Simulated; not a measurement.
# F6NaVRu2, r2SCAN: a self-consistent calculation at fixed positions

Program: an electronic-structure code (development build), plane waves with its own PAW datasets. The cell is a known structure type with other elements put in, at an estimated volume. It was generated, and needn't be a real material.

## Input

Lengths are in Å, energies in eV and positions fractional. Keys for the starting density, mixing and convergence are left out.

```yaml
crystal:
  lattice:
    - [0.0, 3.767597, 3.767597]
    - [3.767597, 0.0, 3.767597]
    - [3.767597, 3.767597, 0.0]
  atoms:
    - { symbol: F, position: [0.77, 0.23, 0.23] }
    - { symbol: F, position: [0.23, 0.77, 0.23] }
    - { symbol: F, position: [0.23, 0.77, 0.77] }
    - { symbol: F, position: [0.77, 0.23, 0.77] }
    - { symbol: F, position: [0.23, 0.23, 0.77] }
    - { symbol: F, position: [0.77, 0.77, 0.23] }
    - { symbol: Na, position: [0.5, 0.5, 0.5] }
    - { symbol: V, position: [0.0, 0.0, 0.0] }
    - { symbol: Ru, position: [0.25, 0.25, 0.25] }
    - { symbol: Ru, position: [0.75, 0.75, 0.75] }
kpoints:
  mp_grid: { grid: [4, 4, 4], shift: [0.0, 0.0, 0.0] }
magnetization:
  spin_polarized: false
scf:
  occupations: { method: gaussian, width: 0.1769 }
  lower_state_search: "off"
hamiltonian:
  pseudopotentials: { kind: paw }
  xc: r2scan
basis:
  ecutwfc: 500
```

## Result

- Free energy: -21037.8214 eV per cell, -2103.7821 eV per atom (its zero depends on the PAW datasets)
- Energy extrapolated to zero smearing: -21037.6522 eV per cell
- Valence electrons: 96
- k-points at the start of the run: 8
- Spin: not polarised

Electrons near each atom are the smooth valence density's integral over a sphere (radii in Å: F 0.96, Na 1.40, V 1.40, Ru 1.40). The spheres may overlap, only waves up to 11 Å⁻¹ are summed, and the values aren't ionic charges.

| Atom | Electrons |
|---|---|
| F 1 | 6.84 |
| F 2 | 6.84 |
| F 3 | 6.84 |
| F 4 | 6.84 |
| F 5 | 6.84 |
| F 6 | 6.84 |
| Na 7 | 9.25 |
| V 8 | 16.08 |
| Ru 9 | 14.68 |
| Ru 10 | 14.68 |

Long-wave Fourier components of the smooth valence density, as its integral over the cell times exp(-iG·r), in electrons:

| h k l | d, Å | Re | Im |
|---|---|---|---|
| 0 0 1 | 4.350 | 7.14 | 0.00 |
| 0 1 0 | 4.350 | 7.14 | 0.00 |
| 1 0 0 | 4.350 | 7.14 | 0.00 |
| 1 1 1 | 4.350 | 7.14 | 0.00 |
| 0 1 1 | 3.768 | 6.02 | 0.00 |
| 1 0 1 | 3.768 | 6.02 | 0.00 |
| 1 1 0 | 3.768 | 6.02 | 0.00 |
| 0 1 -1 | 2.664 | 21.7 | 0.00 |
| 1 0 -1 | 2.664 | 21.7 | 0.00 |
| 1 1 2 | 2.664 | 21.7 | 0.00 |
| 1 2 1 | 2.664 | 21.7 | 0.00 |
| 1 -1 0 | 2.664 | 21.7 | 0.00 |
| 2 1 1 | 2.664 | 21.7 | 0.00 |
| 0 1 2 | 2.272 | -0.33 | 0.00 |

This state isn't known to be the ground state.
